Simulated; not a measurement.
# Tl2Se2, a composed functional: a self-consistent calculation at fixed positions

Program: an electronic-structure code (development build), plane waves with its own PAW datasets. The cell is a known structure type with other elements put in, at an estimated volume. It was generated, and needn't be a real material.

## Input

Lengths are in Å, energies in eV and positions fractional. Keys for the starting density, mixing and convergence are left out.

```yaml
crystal:
  lattice:
    - [3.05399, 2.90613, 0.0]
    - [3.05399, -2.90613, 0.0]
    - [0.992401, 0.0, -11.338657]
  atoms:
    - { symbol: Tl, position: [0.8018, 0.8018, 0.3518] }
    - { symbol: Tl, position: [0.1982, 0.1982, 0.6482] }
    - { symbol: Se, position: [0.7311, 0.7311, 0.5971] }
    - { symbol: Se, position: [0.2689, 0.2689, 0.4029] }
kpoints:
  mp_grid: { grid: [3, 3, 1], shift: [0, 0, 0] }
magnetization:
  spin_polarized: false
scf:
  occupations: { method: fermi_dirac }
hamiltonian:
  pseudopotentials: { kind: paw }
  xc:
    exchange: hjs_pbesol
    correlation: pbesol
    exx: { coeff: 0.242, omega: 0.229 }
basis:
  ecutwfc: 420
```

## Result

The hybrid ran on the mesh above. Its free energy and density were then corrected to a 4×4×2 mesh, by adding the change that a PBEsol run showed between the two meshes.

- Free energy: -33547.3909 eV per cell, -8386.8477 eV per atom (its zero depends on the PAW datasets)
- Valence electrons: 58
- k-points at the start of the run: 4
- Spin: not polarised

Electrons near each atom are the smooth valence density's integral over a sphere (radii in Å: Tl 1.40, Se 1.40). The spheres may overlap, only waves up to 11 Å⁻¹ are summed, and the values aren't ionic charges.

| Atom | Electrons |
|---|---|
| Tl 1 | 11.18 |
| Tl 2 | 11.18 |
| Se 3 | 14.88 |
| Se 4 | 14.88 |

Long-wave Fourier components of the smooth valence density, as the integral over the cell of the density times exp(-iG·r), in electrons:

| h k l | d, Å | Re | Im |
|---|---|---|---|
| 0 0 1 | 11.339 | -40.2 | 0.00 |
| 0 0 2 | 5.669 | 3.61 | 0.00 |
| 0 1 0 | 4.203 | 2.73 | 0.00 |
| 1 0 0 | 4.203 | 2.73 | 0.00 |
| 0 1 1 | 4.021 | -1.96 | 0.00 |
| 1 0 1 | 4.021 | -1.96 | 0.00 |
| 0 1 -1 | 3.866 | 0.28 | 0.00 |
| 1 0 -1 | 3.866 | 0.28 | 0.00 |
| 0 0 3 | 3.780 | 22.4 | 0.00 |
| 0 1 2 | 3.478 | 5.30 | 0.00 |
| 1 0 2 | 3.478 | 5.30 | 0.00 |
| 0 1 -2 | 3.283 | -10.0 | 0.00 |
| 1 0 -2 | 3.283 | -10.0 | 0.00 |
| 1 1 0 | 3.042 | -32.4 | 0.00 |

This state isn't known to be the ground state.
